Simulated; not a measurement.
# Zn2Y2, r2SCAN: a self-consistent calculation at fixed positions

Program: an electronic-structure code (development build), plane waves with its own PAW datasets. The cell is a known structure type with other elements put in, at an estimated volume. It was generated, and needn't be a real material.

## Input

Lengths are in Å, energies in eV and positions fractional. Keys for the starting density, mixing and convergence are left out.

```yaml
crystal:
  lattice:
    - [0.0, 3.595838, 3.595838]
    - [3.595838, 0.0, 3.595838]
    - [3.595838, 3.595838, 0.0]
  atoms:
    - { symbol: Zn, position: [0.5, 0.5, 0.5] }
    - { symbol: Zn, position: [0.75, 0.75, 0.75] }
    - { symbol: "Y", position: [0.0, 0.0, 0.0] }
    - { symbol: "Y", position: [0.25, 0.25, 0.25] }
kpoints:
  mp_grid: { grid: [4, 4, 4], shift: [0.0, 0.0, 0.0] }
magnetization:
  spin_polarized: false
scf:
  occupations: { method: fermi_dirac }
  lower_state_search: "off"
hamiltonian:
  pseudopotentials: { kind: paw }
  xc: r2scan
basis:
  ecutwfc: 500
```

## Result

- Free energy: -14370.2017 eV per cell, -3592.5504 eV per atom (its zero depends on the PAW datasets)
- Energy extrapolated to zero smearing: -14370.1326 eV per cell
- Valence electrons: 46
- k-points at the start of the run: 8
- Spin: not polarised

Electrons near each atom are the smooth valence density's integral over a sphere (radii in Å: Zn 1.40, Y 1.40). The spheres may overlap, only waves up to 11 Å⁻¹ are summed, and the values aren't ionic charges.

| Atom | Electrons |
|---|---|
| Zn 1 | 11.12 |
| Zn 2 | 11.12 |
| Y 3 | 8.94 |
| Y 4 | 8.94 |

Long-wave Fourier components of the smooth valence density, as its integral over the cell times exp(-iG·r), in electrons:

| h k l | d, Å | Re | Im |
|---|---|---|---|
| 0 0 1 | 4.152 | -2.77 | 2.77 |
| 0 1 0 | 4.152 | -2.77 | 2.77 |
| 1 0 0 | 4.152 | -2.77 | 2.77 |
| 1 1 1 | 4.152 | -2.77 | -2.77 |
| 0 1 -1 | 2.543 | 23.6 | 0.00 |
| 1 0 -1 | 2.543 | 23.6 | 0.00 |
| 1 1 2 | 2.543 | 23.6 | 0.00 |
| 1 2 1 | 2.543 | 23.6 | 0.00 |
| 1 -1 0 | 2.543 | 23.6 | 0.00 |
| 2 1 1 | 2.543 | 23.6 | 0.00 |
| 0 1 2 | 2.168 | -3.41 | -3.41 |
| 0 2 1 | 2.168 | -3.41 | -3.41 |
| 1 0 2 | 2.168 | -3.41 | -3.41 |
| 1 1 -1 | 2.168 | -3.41 | 3.41 |

This state isn't known to be the ground state.
